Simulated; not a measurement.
# Cu2Sm, PBEsol: a self-consistent calculation at fixed positions

Program: an electronic-structure code (development build), plane waves with its own PAW datasets. The cell is a known structure type with other elements put in, at an estimated volume. It was generated, and needn't be a real material.

## Input

Lengths are in Å, energies in eV and positions fractional. Keys for the starting density, mixing and convergence are left out.

```yaml
crystal:
  lattice:
    - [2.02495961, 3.50733226, 0.0]
    - [-2.02495961, 3.50733226, 0.0]
    - [0.0, 0.0, 3.92688316]
  atoms:
    - { symbol: Cu, position: [0.3333, 0.3334, 0.5] }
    - { symbol: Cu, position: [0.6666, 0.6667, 0.5] }
    - { symbol: Sm, position: [0.0, 0.0, 0.0] }
kpoints:
  mp_grid: { grid: [5, 5, 5], shift: [0.0, 0.0, 0.5] }
magnetization:
  spin_polarized: false
scf:
  occupations: { method: fermi_dirac }
hamiltonian:
  pseudopotentials: { kind: paw }
  xc: pbesol
basis:
  ecutwfc: 420
```

## Result

- Free energy: -21318.3460 eV per cell, -7106.1153 eV per atom (its zero depends on the PAW datasets)
- Energy extrapolated to zero smearing: -21317.9315 eV per cell
- Valence electrons: 54
- k-points at the start of the run: 27
- Spin: not polarised

Electrons near each atom are the smooth valence density's integral over a sphere (radii in Å: Cu 1.40, Sm 1.40). The spheres may overlap, only waves up to 11 Å⁻¹ are summed, and the values aren't ionic charges.

| Atom | Electrons |
|---|---|
| Cu 1 | 18.65 |
| Cu 2 | 18.65 |
| Sm 3 | 13.64 |

Long-wave Fourier components of the smooth valence density, as the integral over the cell of the density times exp(-iG·r), in electrons:

| h k l | d, Å | Re | Im |
|---|---|---|---|
| 0 0 1 | 3.927 | -21.5 | 0.00 |
| 0 1 0 | 3.507 | -5.60 | 0.00 |
| 1 0 0 | 3.507 | -5.60 | 0.00 |
| 1 1 0 | 3.507 | -5.59 | 0.00 |
| 0 1 1 | 2.616 | 21.0 | 0.00 |
| 0 1 -1 | 2.616 | 21.0 | 0.00 |
| 1 0 1 | 2.616 | 21.0 | 0.00 |
| 1 0 -1 | 2.616 | 21.0 | 0.00 |
| 1 1 1 | 2.616 | 21.0 | 0.00 |
| 1 1 -1 | 2.616 | 21.0 | 0.00 |
| 1 -1 0 | 2.025 | 28.0 | 0.01 |
| 1 2 0 | 2.025 | 28.0 | -0.01 |
| 2 1 0 | 2.025 | 28.0 | 0.01 |
| 0 0 2 | 1.963 | 27.2 | 0.00 |

This state isn't known to be the ground state. Spin polarisation was switched off, and a magnetic state may lie much lower.
